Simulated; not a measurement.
# LaRbO2, PBE with spin-orbit coupling: a self-consistent calculation at fixed positions

Program: an electronic-structure code (development build), plane waves with its own PAW datasets. The cell is a known structure type with other elements put in, at an estimated volume, with no exact symmetry. It was generated, and needn't be a real material.

## Input

Lengths are in Å, energies in eV and positions fractional. Keys for the starting density, mixing and convergence are left out.

```yaml
crystal:
  lattice:
    - [3.60843805, -0.01457734, -0.00668392]
    - [-1.81684337, 3.1841558, 0.04054993]
    - [-0.00328767, -2.04268111, 6.51881949]
  atoms:
    - { symbol: La, position: [0.458702, 0.979271, 0.498645] }
    - { symbol: Rb, position: [0.009582, 0.002288, 0.987015] }
    - { symbol: O, position: [0.220574, 0.445865, 0.6567] }
    - { symbol: O, position: [0.810541, 0.528109, 0.33939] }
kpoints:
  mp_grid: { grid: [6, 6, 3], shift: [0.5, 0.0, 0.0] }
magnetization:
  noncollinear: true
  spin_orbit: true
scf:
  occupations: { method: gaussian, width: 0.0401 }
hamiltonian:
  pseudopotentials: { kind: paw_fr }
  xc: pbe
basis:
  ecutwfc: 420
```

## Result

- Free energy: -10662.7761 eV per cell, -2665.6940 eV per atom (its zero depends on the PAW datasets)
- Energy extrapolated to zero smearing: -10662.7761 eV per cell
- Valence electrons: 32
- k-points at the start of the run: 54
- Spin: spinor wavefunctions, with every site's spin moment under 0.01 μB

Electrons near each atom are the smooth valence density's integral over a sphere (radii in Å: La 1.40, Rb 1.40, O 0.95). The spheres may overlap, only waves up to 11 Å⁻¹ are summed, and the values aren't ionic charges.

| Atom | Electrons |
|---|---|
| La 1 | 8.58 |
| Rb 2 | 7.49 |
| O 3 | 5.70 |
| O 4 | 5.71 |

Long-wave Fourier components of the smooth valence density, as the integral over the cell of the density times exp(-iG·r), in electrons:

| h k l | d, Å | Re | Im |
|---|---|---|---|
| 0 0 1 | 6.542 | -7.71 | 0.45 |
| 0 0 2 | 3.271 | 5.19 | 0.71 |
| 0 1 -1 | 3.124 | 2.95 | -0.74 |
| 1 -1 0 | 3.116 | -0.18 | -0.72 |
| 1 0 0 | 3.092 | 2.78 | -1.62 |
| 0 1 0 | 3.043 | -0.53 | -0.25 |
| 1 -1 1 | 2.985 | 0.70 | 1.97 |
| 1 0 -1 | 2.972 | -0.69 | 1.39 |
| 1 -1 -1 | 2.667 | 13.9 | -1.43 |
| 1 0 1 | 2.647 | 12.2 | 0.45 |
| 0 1 -2 | 2.639 | 12.0 | 0.06 |
| 0 1 1 | 2.498 | 6.05 | 0.36 |
| 1 -1 2 | 2.439 | 7.27 | -1.14 |
| 1 0 -2 | 2.436 | 6.06 | -2.02 |

This state isn't known to be the ground state.
